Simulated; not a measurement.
# K2As2Al2O7, PBE: a self-consistent calculation at fixed positions

Program: an electronic-structure code (development build), plane waves with its own PAW datasets. The cell is a known structure type with other elements put in, then strained and with its atoms displaced. It was generated, and needn't be a real material.

## Input

Lengths are in Å, energies in eV and positions fractional. Keys for the starting density, mixing and convergence are left out.

```yaml
crystal:
  lattice:
    - [5.68217, 0.011314, 0.21046]
    - [-2.831286, 5.002482, -0.126657]
    - [0.300603, -0.035339, 7.735729]
  atoms:
    - { symbol: K, position: [0.329798, 0.670017, 0.587298] }
    - { symbol: K, position: [0.67986, 0.344687, 0.411623] }
    - { symbol: As, position: [0.326158, 0.66502, 0.15098] }
    - { symbol: As, position: [0.667856, 0.332219, 0.843174] }
    - { symbol: Al, position: [0.994268, 0.990548, 0.217612] }
    - { symbol: Al, position: [0.995533, 0.996838, 0.78562] }
    - { symbol: O, position: [0.175249, 0.836039, 0.292686] }
    - { symbol: O, position: [0.161008, 0.322843, 0.281881] }
    - { symbol: O, position: [0.667048, 0.837806, 0.289922] }
    - { symbol: O, position: [0.837416, 0.16993, 0.714191] }
    - { symbol: O, position: [0.350391, 0.161566, 0.711155] }
    - { symbol: O, position: [0.828562, 0.665119, 0.717016] }
    - { symbol: O, position: [0.988489, 0.987328, 0.992794] }
kpoints:
  mp_grid: { grid: [4, 4, 3], shift: [0.5, 0.5, 0.0] }
magnetization:
  spin_polarized: false
scf:
  occupations: { method: fermi_dirac }
  lower_state_search: "off"
hamiltonian:
  pseudopotentials: { kind: paw }
  xc: pbe
basis:
  ecutwfc: 420
```

## Result

- Free energy: -17843.3507 eV per cell, -1372.5654 eV per atom (its zero depends on the PAW datasets)
- Energy extrapolated to zero smearing: -17843.3507 eV per cell
- Valence electrons: 96
- k-points at the start of the run: 24
- Spin: not polarised

Electrons near each atom are the smooth valence density's integral over a sphere (radii in Å: K 1.40, As 1.40, Al 1.40, O 0.95). The spheres may overlap, only waves up to 11 Å⁻¹ are summed, and the values aren't ionic charges.

| Atom | Electrons |
|---|---|
| K 1 | 7.84 |
| K 2 | 7.84 |
| As 3 | 14.08 |
| As 4 | 14.36 |
| Al 5 | 4.71 |
| Al 6 | 4.91 |
| O 7 | 5.73 |
| O 8 | 5.71 |
| O 9 | 5.72 |
| O 10 | 5.76 |
| O 11 | 5.71 |
| O 12 | 5.74 |
| O 13 | 5.89 |

Long-wave Fourier components of the smooth valence density, as its integral over the cell times exp(-iG·r), in electrons:

| h k l | d, Å | Re | Im |
|---|---|---|---|
| 0 0 1 | 7.719 | 0.78 | 0.58 |
| 0 1 0 | 5.008 | -5.07 | 0.47 |
| 1 0 0 | 4.944 | -4.70 | 0.83 |
| 1 -1 0 | 4.925 | -6.75 | -0.48 |
| 1 -1 1 | 4.291 | 24.1 | 0.23 |
| 1 0 1 | 4.285 | -16.6 | -0.81 |
| 0 1 -1 | 4.219 | -16.0 | 0.12 |
| 0 1 1 | 4.184 | 22.7 | 0.28 |
| 1 0 -1 | 4.051 | 23.5 | 0.66 |
| 1 -1 -1 | 4.025 | -16.0 | 0.67 |
| 0 0 2 | 3.860 | -26.3 | 0.68 |
| 1 -1 2 | 3.147 | 22.0 | 1.41 |
| 1 0 2 | 3.137 | -20.7 | 0.21 |
| 0 1 -2 | 3.071 | -19.3 | 0.78 |

This state isn't known to be the ground state.
